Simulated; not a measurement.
# V2O8Cs4Na2, PBE: a self-consistent calculation at fixed positions

Program: an electronic-structure code (development build), plane waves with its own PAW datasets. The cell matches entry 1540262 of the Crystallography Open Database, at 0.993 times its volume per atom.

## Input

Lengths are in Å, energies in eV and positions fractional. Keys for the starting density, mixing and convergence are left out.

```yaml
crystal:
  lattice:
    - [8.379263, 0.0, 0.0]
    - [0.0, 6.23232, 0.0]
    - [-0.28465, 0.0, 6.126948]
  atoms:
    - { symbol: V, position: [0.2422, 0.25, 0.2907] }
    - { symbol: V, position: [0.7578, 0.75, 0.7093] }
    - { symbol: O, position: [0.4471, 0.25, 0.3004] }
    - { symbol: O, position: [0.5529, 0.75, 0.6996] }
    - { symbol: Cs, position: [0.5038, 0.25, 0.7994] }
    - { symbol: Cs, position: [0.4962, 0.75, 0.2006] }
    - { symbol: O, position: [0.1756, 0.25, 0.5503] }
    - { symbol: O, position: [0.8244, 0.75, 0.4497] }
    - { symbol: Na, position: [0.0236, 0.25, 0.8673] }
    - { symbol: Na, position: [0.9764, 0.75, 0.1327] }
    - { symbol: O, position: [0.83, 0.529, 0.8486] }
    - { symbol: O, position: [0.17, 0.029, 0.1514] }
    - { symbol: O, position: [0.17, 0.471, 0.1514] }
    - { symbol: O, position: [0.83, 0.971, 0.8486] }
    - { symbol: Cs, position: [0.8149, 0.25, 0.3435] }
    - { symbol: Cs, position: [0.1851, 0.75, 0.6565] }
kpoints:
  mp_grid: { grid: [2, 3, 3], shift: [0.5, 0.0, 0.5] }
magnetization:
  spin_polarized: false
scf:
  occupations: { method: fermi_dirac }
  lower_state_search: "off"
hamiltonian:
  pseudopotentials: { kind: paw }
  xc: pbe
basis:
  ecutwfc: 420
```

## Result

- Free energy: -36035.3619 eV per cell, -2252.2101 eV per atom (its zero depends on the PAW datasets)
- Energy extrapolated to zero smearing: -36035.3619 eV per cell
- Valence electrons: 128
- k-points at the start of the run: 6
- Spin: not polarised

Electrons near each atom are the smooth valence density's integral over a sphere (radii in Å: V 1.40, O 0.95, Cs 1.40, Na 1.40). The spheres may overlap, only waves up to 11 Å⁻¹ are summed, and the values aren't ionic charges.

| Atom | Electrons |
|---|---|
| V 1 | 14.87 |
| V 2 | 14.87 |
| O 3 | 5.68 |
| O 4 | 5.68 |
| Cs 5 | 6.70 |
| Cs 6 | 6.70 |
| O 7 | 5.69 |
| O 8 | 5.69 |
| Na 9 | 8.35 |
| Na 10 | 8.35 |
| O 11 | 5.69 |
| O 12 | 5.69 |
| O 13 | 5.69 |
| O 14 | 5.69 |
| Cs 15 | 6.70 |
| Cs 16 | 6.70 |

Long-wave Fourier components of the smooth valence density, as its integral over the cell times exp(-iG·r), in electrons:

| h k l | d, Å | Re | Im |
|---|---|---|---|
| 1 0 0 | 8.370 | 14.3 | 0.00 |
| 0 0 1 | 6.127 | 0.76 | 0.00 |
| 1 0 -1 | 5.057 | 35.3 | 0.00 |
| 1 1 0 | 4.999 | -29.7 | 0.00 |
| 1 -1 0 | 4.999 | 29.7 | 0.00 |
| 1 0 1 | 4.838 | -17.6 | 0.00 |
| 0 1 1 | 4.369 | -17.1 | 0.00 |
| 0 1 -1 | 4.369 | 17.1 | 0.00 |
| 2 0 0 | 4.185 | -11.6 | 0.00 |
| 1 1 -1 | 3.927 | -0.61 | 0.00 |
| 1 -1 -1 | 3.927 | 0.61 | 0.00 |
| 1 1 1 | 3.822 | 14.5 | 0.00 |
| 1 -1 1 | 3.822 | -14.5 | 0.00 |
| 2 0 -1 | 3.533 | 14.9 | 0.00 |

This state isn't known to be the ground state.
